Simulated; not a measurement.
# Cl2Mg, PBE: a self-consistent calculation at fixed positions

Program: an electronic-structure code (development build), plane waves with its own PAW datasets. The cell matches entry 8103685 of the Crystallography Open Database, at 1.010 times its volume per atom.

## Input

Lengths are in Å, energies in eV and positions fractional. Keys for the starting density, mixing and convergence are left out.

```yaml
crystal:
  lattice:
    - [3.653323, 0.0, 0.0]
    - [-1.826662, 3.163872, 0.0]
    - [0.0, 0.0, 5.94706]
  atoms:
    - { symbol: Cl, position: [0.3333, 0.6667, 0.23] }
    - { symbol: Cl, position: [0.6667, 0.3333, 0.77] }
    - { symbol: Mg, position: [0.0, 0.0, 0.0] }
kpoints:
  mp_grid: { grid: [6, 6, 3], shift: [0.0, 0.0, 0.5] }
magnetization:
  spin_polarized: false
scf:
  occupations: { method: fermi_dirac, width: 0.0304 }
  lower_state_search: "off"
hamiltonian:
  pseudopotentials: { kind: paw }
  xc: pbe
basis:
  ecutwfc: 420
```

## Result

- Free energy: -4088.3872 eV per cell, -1362.7957 eV per atom (its zero depends on the PAW datasets)
- Energy extrapolated to zero smearing: -4088.3872 eV per cell
- Valence electrons: 24
- k-points at the start of the run: 34
- Spin: not polarised

Electrons near each atom are the smooth valence density's integral over a sphere (radii in Å: Cl 1.28, Mg 1.40). The spheres may overlap, only waves up to 11 Å⁻¹ are summed, and the values aren't ionic charges.

| Atom | Electrons |
|---|---|
| Cl 1 | 6.27 |
| Cl 2 | 6.27 |
| Mg 3 | 9.01 |

Long-wave Fourier components of the smooth valence density, as its integral over the cell times exp(-iG·r), in electrons:

| h k l | d, Å | Re | Im |
|---|---|---|---|
| 0 0 1 | 5.947 | 10.2 | 0.00 |
| 1 0 0 | 3.164 | 3.39 | 0.00 |
| 0 1 0 | 3.164 | 3.39 | 0.00 |
| 1 -1 0 | 3.164 | 3.39 | 0.00 |
| 0 0 2 | 2.974 | 0.38 | 0.00 |
| 1 0 1 | 2.793 | 0.96 | 0.00 |
| 1 0 -1 | 2.793 | 11.8 | 0.00 |
| 0 1 1 | 2.793 | 11.8 | 0.00 |
| 0 1 -1 | 2.793 | 0.96 | 0.00 |
| 1 -1 1 | 2.793 | 11.8 | 0.00 |
| 1 -1 -1 | 2.793 | 0.96 | 0.00 |
| 1 0 2 | 2.167 | 6.88 | 0.00 |
| 1 0 -2 | 2.167 | 8.67 | 0.00 |
| 0 1 2 | 2.167 | 8.67 | 0.00 |

This state isn't known to be the ground state.
